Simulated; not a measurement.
# Ce2Cr2Bi6, a composed functional: a self-consistent calculation at fixed positions

Program: an electronic-structure code (development build), plane waves with its own PAW datasets. The cell is a known structure type with other elements put in, at an estimated volume. It was generated, and needn't be a real material.

## Input

Lengths are in Å, energies in eV and positions fractional. Keys for the starting density, mixing and convergence are left out.

```yaml
crystal:
  lattice:
    - [6.92580814, 0.0, 0.0]
    - [-3.46290357, 5.99792987, 0.0]
    - [0.0, 0.0, 6.44404221]
  atoms:
    - { symbol: Ce, position: [0.3333, 0.6667, 0.75] }
    - { symbol: Ce, position: [0.6666, 0.3333, 0.25] }
    - { symbol: Cr, position: [0.0, 0.0, 0.0] }
    - { symbol: Cr, position: [0.0, 0.0, 0.5] }
    - { symbol: Bi, position: [0.19308, 0.3862, 0.25] }
    - { symbol: Bi, position: [0.80688, 0.19308, 0.75] }
    - { symbol: Bi, position: [0.6138, 0.80688, 0.25] }
    - { symbol: Bi, position: [0.80692, 0.6138, 0.75] }
    - { symbol: Bi, position: [0.19312, 0.80692, 0.25] }
    - { symbol: Bi, position: [0.3862, 0.19312, 0.75] }
kpoints:
  mp_grid: { grid: [3, 3, 3], shift: [0.0, 0.0, 0.5] }
magnetization:
  spin_polarized: false
scf:
  occupations: { method: fermi_dirac }
  lower_state_search: "off"
hamiltonian:
  pseudopotentials: { kind: paw }
  xc:
    exchange: { pbe: { weight: 1.0, kappa: 1.041, mu: 0.2796 } }
    correlation: lyp
basis:
  ecutwfc: 420
```

## Result

- Free energy: -95030.1588 eV per cell, -9503.0159 eV per atom (its zero depends on the PAW datasets)
- Energy extrapolated to zero smearing: -95029.6940 eV per cell
- Valence electrons: 142
- k-points at the start of the run: 10
- Spin: not polarised

Electrons near each atom are the smooth valence density's integral over a sphere (radii in Å: Ce 1.40, Cr 1.40, Bi 1.40). The spheres may overlap, only waves up to 11 Å⁻¹ are summed, and the values aren't ionic charges.

| Atom | Electrons |
|---|---|
| Ce 1 | 9.33 |
| Ce 2 | 9.33 |
| Cr 3 | 13.21 |
| Cr 4 | 13.21 |
| Bi 5 | 13.06 |
| Bi 6 | 13.06 |
| Bi 7 | 13.06 |
| Bi 8 | 13.06 |
| Bi 9 | 13.06 |
| Bi 10 | 13.06 |

Long-wave Fourier components of the smooth valence density, as its integral over the cell times exp(-iG·r), in electrons:

| h k l | d, Å | Re | Im |
|---|---|---|---|
| 0 1 0 | 5.998 | 14.6 | 0.00 |
| 1 0 0 | 5.998 | 14.6 | 0.00 |
| 1 -1 0 | 5.998 | 14.6 | 0.00 |
| 0 1 1 | 4.390 | 13.7 | 0.00 |
| 0 1 -1 | 4.390 | -13.7 | 0.00 |
| 1 0 1 | 4.390 | -13.7 | 0.00 |
| 1 0 -1 | 4.390 | 13.7 | 0.00 |
| 1 -1 1 | 4.390 | 13.7 | 0.00 |
| 1 -1 -1 | 4.390 | -13.7 | 0.00 |
| 1 1 0 | 3.463 | 18.0 | 0.00 |
| 1 -2 0 | 3.463 | 18.0 | 0.00 |
| 2 -1 0 | 3.463 | 18.0 | 0.01 |
| 0 0 2 | 3.222 | -41.8 | 0.00 |
| 0 2 0 | 2.999 | -7.47 | 0.00 |

This state isn't known to be the ground state.
